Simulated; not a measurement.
# Sb2ZnTe4, PBE: a self-consistent calculation at fixed positions

Program: an electronic-structure code (development build), plane waves with its own PAW datasets. The cell is a known structure type with other elements put in, at an estimated volume. It was generated, and needn't be a real material.

## Input

Lengths are in Å, energies in eV and positions fractional. Keys for the starting density, mixing and convergence are left out.

```yaml
crystal:
  lattice:
    - [0.0, 6.267055, 0.0]
    - [6.267055, 0.0, 0.0]
    - [3.133528, 3.133528, -6.382523]
  atoms:
    - { symbol: Sb, position: [0.5, 0.5, 0.0] }
    - { symbol: Zn, position: [0.0, 0.0, 0.0] }
    - { symbol: Sb, position: [0.75, 0.25, 0.5] }
    - { symbol: Te, position: [0.375, 0.375, 0.75] }
    - { symbol: Te, position: [0.625, 0.125, 0.25] }
    - { symbol: Te, position: [0.875, 0.875, 0.75] }
    - { symbol: Te, position: [0.125, 0.625, 0.25] }
kpoints:
  mp_grid: { grid: [3, 3, 3], shift: [0.0, 0.0, 0.5] }
magnetization:
  spin_polarized: false
scf:
  occupations: { method: cold, width: 0.0604 }
  lower_state_search: "off"
hamiltonian:
  pseudopotentials: { kind: paw }
  xc: pbe
basis:
  ecutwfc: 420
```

## Result

- Free energy: -44205.9610 eV per cell, -6315.1373 eV per atom (its zero depends on the PAW datasets)
- Energy extrapolated to zero smearing: -44205.9613 eV per cell
- Valence electrons: 106
- k-points at the start of the run: 6
- Spin: not polarised

Electrons near each atom are the smooth valence density's integral over a sphere (radii in Å: Sb 1.40, Zn 1.40, Te 1.40). The spheres may overlap, only waves up to 11 Å⁻¹ are summed, and the values aren't ionic charges.

| Atom | Electrons |
|---|---|
| Sb 1 | 13.18 |
| Zn 2 | 11.10 |
| Sb 3 | 13.19 |
| Te 4 | 14.19 |
| Te 5 | 14.19 |
| Te 6 | 14.19 |
| Te 7 | 14.19 |

Long-wave Fourier components of the smooth valence density, as its integral over the cell times exp(-iG·r), in electrons:

| h k l | d, Å | Re | Im |
|---|---|---|---|
| 0 0 1 | 6.383 | 10.8 | 0.00 |
| 0 1 0 | 5.626 | -1.86 | -12.4 |
| 1 0 0 | 5.626 | -1.86 | 12.4 |
| 0 1 1 | 5.626 | -1.86 | 12.4 |
| 1 0 1 | 5.626 | -1.86 | -12.4 |
| 1 -1 0 | 4.431 | 9.77 | 0.00 |
| 1 1 1 | 4.431 | 9.77 | 0.00 |
| 1 1 0 | 3.640 | 29.5 | 43.7 |
| 1 -1 1 | 3.640 | 29.5 | 43.7 |
| 1 -1 -1 | 3.640 | 29.5 | -43.7 |
| 1 1 2 | 3.640 | 29.5 | -43.7 |
| 0 1 -1 | 3.520 | -0.84 | 9.81 |
| 1 0 -1 | 3.520 | -0.84 | -9.81 |
| 0 1 2 | 3.520 | -0.84 | -9.81 |

This state isn't known to be the ground state.
